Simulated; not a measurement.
# Li2S2Rb2, revPBE: a self-consistent calculation at fixed positions

Program: an electronic-structure code (development build), plane waves with its own PAW datasets. The cell is strained, with displaced atoms. It was generated, and needn't be a real material.

## Input

Lengths are in Å, energies in eV and positions fractional. Keys for the starting density, mixing and convergence are left out.

```yaml
crystal:
  lattice:
    - [4.485283, -0.002915, -0.005723]
    - [-0.002915, 4.427269, -0.023316]
    - [-0.009385, -0.038237, 7.339889]
  atoms:
    - { symbol: Li, position: [0.00547, 0.969768, 0.992381] }
    - { symbol: Li, position: [0.5198, 0.510563, 0.010082] }
    - { symbol: S, position: [0.992732, 0.534327, 0.189412] }
    - { symbol: S, position: [0.49844, 0.979313, 0.836993] }
    - { symbol: Rb, position: [0.004782, 0.540472, 0.641711] }
    - { symbol: Rb, position: [0.497501, 0.972864, 0.347171] }
kpoints:
  mp_grid: { grid: [4, 4, 3], shift: [0.5, 0.5, 0.5] }
magnetization:
  spin_polarized: false
scf:
  occupations: { method: cold, width: 0.0352 }
  lower_state_search: "off"
hamiltonian:
  pseudopotentials: { kind: paw }
  xc: revpbe
basis:
  ecutwfc: 420
```

## Result

- Free energy: -8770.7519 eV per cell, -1461.7920 eV per atom (its zero depends on the PAW datasets)
- Energy extrapolated to zero smearing: -8770.7519 eV per cell
- Valence electrons: 36
- k-points at the start of the run: 24
- Spin: not polarised

Electrons near each atom are the smooth valence density's integral over a sphere (radii in Å: Li 1.40, S 1.32, Rb 1.40). The spheres may overlap, only waves up to 11 Å⁻¹ are summed, and the values aren't ionic charges.

| Atom | Electrons |
|---|---|
| Li 1 | 2.76 |
| Li 2 | 2.73 |
| S 3 | 5.33 |
| S 4 | 5.33 |
| Rb 5 | 7.49 |
| Rb 6 | 7.50 |

Long-wave Fourier components of the smooth valence density, as the integral over the cell of the density times exp(-iG·r), in electrons:

| h k l | d, Å | Re | Im |
|---|---|---|---|
| 0 0 1 | 7.340 | 1.05 | -0.79 |
| 1 0 0 | 4.485 | 0.01 | 0.09 |
| 0 1 0 | 4.427 | 0.14 | 4.65 |
| 1 0 -1 | 3.832 | -1.13 | -1.55 |
| 1 0 1 | 3.823 | -0.57 | 2.32 |
| 0 1 -1 | 3.809 | 0.76 | 1.15 |
| 0 1 1 | 3.773 | 0.80 | -1.69 |
| 0 0 2 | 3.670 | -3.25 | 0.49 |
| 1 -1 0 | 3.153 | -10.8 | -1.26 |
| 1 1 0 | 3.149 | -10.8 | 0.45 |
| 1 1 -1 | 2.903 | 6.90 | -0.75 |
| 1 -1 1 | 2.903 | 6.49 | -0.09 |
| 1 -1 -1 | 2.891 | 5.86 | -0.68 |
| 1 1 1 | 2.884 | 5.31 | 0.00 |

This state isn't known to be the ground state.
